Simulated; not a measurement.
# Co2C, a composed functional +U: a self-consistent calculation at fixed positions

Program: an electronic-structure code (development build), plane waves with its own PAW datasets. The cell is a crystal's, with a point defect. It was generated, and needn't be a real material.

## Input

Lengths are in Å, energies in eV and positions fractional. Keys for the starting density, mixing and convergence are left out.

```yaml
crystal:
  lattice:
    - [0.005077, 2.490062, 2.425512]
    - [2.327098, 0.130597, 2.299992]
    - [2.383513, 2.420957, 0.074182]
  atoms:
    - { symbol: Co, position: [0.218344, 0.282132, 0.244851] }
    - { symbol: C, position: [0.786748, 0.758753, 0.731046] }
    - { symbol: Co, position: [0.029939, 0.008679, 0.984593] }
kpoints:
  mp_grid: { grid: [6, 7, 7], shift: [0.0, 0.0, 0.5] }
magnetization:
  spin_polarized: false
scf:
  occupations: { method: fermi_dirac, width: 0.0434 }
  lower_state_search: "off"
hamiltonian:
  pseudopotentials: { kind: paw }
  xc: { exchange: r2scan, correlation: pbe }
  hubbard:
    projectors: all-electron-ortho-atomic
    sites: [{ species: Co, l: d, u_eff: 5.2 }]
basis:
  ecutwfc: 500
```

## Result

- Free energy: -10500.6163 eV per cell, -3500.2054 eV per atom (its zero depends on the PAW datasets)
- Energy extrapolated to zero smearing: -10500.6103 eV per cell
- Valence electrons: 38
- k-points at the start of the run: 148
- Spin: not polarised

Electrons near each atom are the smooth valence density's integral over a sphere (radii in Å: Co 1.39, C 1.06). The spheres may overlap, only waves up to 11 Å⁻¹ are summed, and the values aren't ionic charges.

| Atom | Electrons |
|---|---|
| Co 1 | 18.22 |
| C 2 | 3.79 |
| Co 3 | 18.91 |

Eigenvalues of the Hubbard occupation matrices (for one spin):

- Co 1 3d: 0.52 0.73 0.82 0.92 0.95
- Co 3 3d: 0.65 0.70 0.74 0.92 0.94

Long-wave Fourier components of the smooth valence density, as its integral over the cell times exp(-iG·r), in electrons:

| h k l | d, Å | Re | Im |
|---|---|---|---|
| 1 1 1 | 2.798 | 11.4 | 8.31 |
| 1 0 0 | 2.792 | 14.9 | -12.2 |
| 0 0 1 | 2.684 | 12.0 | -8.76 |
| 0 1 0 | 2.599 | 9.48 | -10.2 |
| 1 0 1 | 2.383 | -1.42 | -3.36 |
| 0 1 1 | 2.352 | -1.51 | 2.19 |
| 1 1 0 | 2.319 | -1.85 | -2.15 |
| 2 1 1 | 1.737 | 16.9 | -1.12 |
| 1 1 2 | 1.697 | 17.1 | 0.09 |
| 1 0 -1 | 1.671 | 16.3 | -1.14 |
| 1 -1 0 | 1.651 | 15.9 | 1.96 |
| 1 2 1 | 1.632 | 16.1 | -3.02 |
| 0 1 -1 | 1.596 | 15.5 | -3.01 |
| 2 1 2 | 1.475 | 8.63 | -8.06 |

This state isn't known to be the ground state.
